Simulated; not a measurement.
# Rb2Nb2O6, a composed functional: a self-consistent calculation at fixed positions

Program: an electronic-structure code (development build), plane waves with its own PAW datasets. The cell is a slab in vacuum. It was generated, and needn't be a real material.

## Input

Lengths are in Å, energies in eV and positions fractional. Keys for the starting density, mixing and convergence are left out.

```yaml
crystal:
  lattice:
    - [4.224888, 0.0, 0.0]
    - [0.236226, 9.069396, 0.0]
    - [0.0, 0.0, 20.03882491]
  atoms:
    - { symbol: Rb, position: [0.992183, 0.905053, 0.42717348] }
    - { symbol: Rb, position: [0.992251, 0.504893, 0.52611495] }
    - { symbol: Nb, position: [0.530291, 0.218432, 0.47739571], spin: 1.0 }
    - { symbol: Nb, position: [0.535736, 0.815358, 0.57582343], spin: 1.0 }
    - { symbol: O, position: [0.502478, 0.391348, 0.42417657] }
    - { symbol: O, position: [0.449419, 0.996883, 0.51102597] }
    - { symbol: O, position: [0.955751, 0.202931, 0.47269926] }
    - { symbol: O, position: [0.988626, 0.797447, 0.56330712] }
    - { symbol: O, position: [0.509287, 0.70277, 0.4692846] }
    - { symbol: O, position: [0.488362, 0.305799, 0.56096538] }
kpoints:
  mp_grid: { grid: [4, 2, 1], shift: [0.0, 0.0, 0.0] }
magnetization:
  spin_polarized: true
scf:
  occupations: { method: fermi_dirac }
hamiltonian:
  pseudopotentials: { kind: paw }
  xc: { exchange: { rpbe: 0.8, b88: 0.2 }, correlation: pbe }
efield:
  axis: 3
  dipole_correction: true
basis:
  ecutwfc: 420
```

## Result

- Free energy: -19086.8897 eV per cell, -1908.6890 eV per atom (its zero depends on the PAW datasets)
- Energy extrapolated to zero smearing: -19086.8208 eV per cell
- Valence electrons: 80
- k-points at the start of the run: 6
- Spin: collinear
- Total spin moment of the cell: about 0.0 μB

Electrons near each atom are the smooth valence density's integral over a sphere (radii in Å: Rb 1.40, Nb 1.40, O 0.95). The spheres may overlap, only waves up to 11 Å⁻¹ are summed, and the values aren't ionic charges. The spin moments are the program's own, from other spheres that don't overlap.

| Atom | Electrons | Spin moment, μB |
|---|---|---|
| Rb 1 | 7.49 | 0.00 |
| Rb 2 | 7.51 | 0.00 |
| Nb 3 | 12.23 | 0.02 |
| Nb 4 | 11.16 | 0.31 |
| O 5 | 5.55 | -0.24 |
| O 6 | 5.58 | 0.01 |
| O 7 | 5.73 | -0.06 |
| O 8 | 5.62 | -0.04 |
| O 9 | 5.37 | -0.37 |
| O 10 | 5.62 | -0.06 |

Long-wave Fourier components of the smooth valence density, as its integral over the cell times exp(-iG·r), in electrons:

| h k l | d, Å | Re | Im |
|---|---|---|---|
| 0 0 1 | 20.039 | -74.7 | 1.59 |
| 0 0 2 | 10.019 | 60.2 | -2.58 |
| 0 1 0 | 9.069 | 6.32 | 0.16 |
| 0 1 1 | 8.262 | -11.8 | 1.22 |
| 0 1 -1 | 8.262 | 0.34 | 0.67 |
| 0 1 2 | 6.724 | 14.9 | -4.08 |
| 0 1 -2 | 6.724 | -6.40 | -3.50 |
| 0 0 3 | 6.680 | -40.6 | 2.63 |
| 0 1 3 | 5.378 | -15.2 | 7.17 |
| 0 1 -3 | 5.378 | 10.3 | 7.33 |
| 0 0 4 | 5.010 | 20.6 | -1.72 |
| 0 2 0 | 4.535 | -17.6 | 14.6 |
| 0 2 1 | 4.423 | 14.2 | -15.7 |
| 0 2 -1 | 4.423 | 18.4 | -8.71 |

This state isn't known to be the ground state.
